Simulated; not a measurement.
# Sc4Sn8, PBE: a self-consistent calculation at fixed positions

Program: an electronic-structure code (development build), plane waves with its own PAW datasets. The cell is disordered. It was generated, and needn't be a real material.

## Input

Lengths are in Å, energies in eV and positions fractional. Keys for the starting density, mixing and convergence are left out.

```yaml
crystal:
  lattice:
    - [6.968579, 0.323751, 0.492522]
    - [-0.186647, 6.537466, -0.703466]
    - [-0.20758, -0.273917, 6.909928]
  atoms:
    - { symbol: Sc, position: [0.387988, 0.590601, 0.216214] }
    - { symbol: Sc, position: [0.579026, 0.751943, 0.850589] }
    - { symbol: Sc, position: [0.096651, 0.610689, 0.59102] }
    - { symbol: Sc, position: [0.776712, 0.089212, 0.640937] }
    - { symbol: Sn, position: [0.118333, 0.999818, 0.4062] }
    - { symbol: Sn, position: [0.127934, 0.847404, 0.999542] }
    - { symbol: Sn, position: [0.056676, 0.33346, 0.900443] }
    - { symbol: Sn, position: [0.756449, 0.326002, 0.178988] }
    - { symbol: Sn, position: [0.463842, 0.056468, 0.251828] }
    - { symbol: Sn, position: [0.789883, 0.811965, 0.234745] }
    - { symbol: Sn, position: [0.437683, 0.212485, 0.903408] }
    - { symbol: Sn, position: [0.484985, 0.390694, 0.557221] }
kpoints:
  mp_grid: { grid: [3, 3, 3], shift: [0.0, 0.0, 0.5] }
magnetization:
  spin_polarized: false
scf:
  occupations: { method: fermi_dirac }
  lower_state_search: "off"
hamiltonian:
  pseudopotentials: { kind: paw }
  xc: pbe
basis:
  ecutwfc: 420
```

## Result

- Free energy: -56735.4573 eV per cell, -4727.9548 eV per atom (its zero depends on the PAW datasets)
- Energy extrapolated to zero smearing: -56735.2848 eV per cell
- Valence electrons: 156
- k-points at the start of the run: 14
- Spin: not polarised

Electrons near each atom are the smooth valence density's integral over a sphere (radii in Å: Sc 1.40, Sn 1.40). The spheres may overlap, only waves up to 11 Å⁻¹ are summed, and the values aren't ionic charges.

| Atom | Electrons |
|---|---|
| Sc 1 | 9.53 |
| Sc 2 | 9.42 |
| Sc 3 | 9.37 |
| Sc 4 | 9.50 |
| Sn 5 | 12.43 |
| Sn 6 | 12.30 |
| Sn 7 | 12.31 |
| Sn 8 | 12.29 |
| Sn 9 | 12.53 |
| Sn 10 | 12.37 |
| Sn 11 | 12.44 |
| Sn 12 | 12.42 |

Long-wave Fourier components of the smooth valence density, as the integral over the cell of the density times exp(-iG·r), in electrons:

| h k l | d, Å | Re | Im |
|---|---|---|---|
| 1 0 0 | 6.987 | -9.30 | -3.60 |
| 0 0 1 | 6.839 | 10.6 | -13.0 |
| 0 1 0 | 6.507 | 9.90 | -8.31 |
| 0 1 -1 | 5.100 | -9.76 | 12.0 |
| 1 0 1 | 4.990 | 5.71 | 3.22 |
| 1 1 0 | 4.800 | 9.51 | 14.7 |
| 1 0 -1 | 4.792 | -7.20 | -6.25 |
| 1 -1 0 | 4.724 | 1.55 | -10.7 |
| 0 1 1 | 4.404 | 9.74 | -11.0 |
| 1 -1 1 | 4.155 | -21.7 | 0.56 |
| 1 1 -1 | 4.085 | -6.70 | -6.22 |
| 1 1 1 | 3.790 | -19.1 | -19.5 |
| 1 -1 -1 | 3.666 | 5.02 | 1.35 |
| 2 0 0 | 3.494 | 14.8 | -10.2 |

This state isn't known to be the ground state.
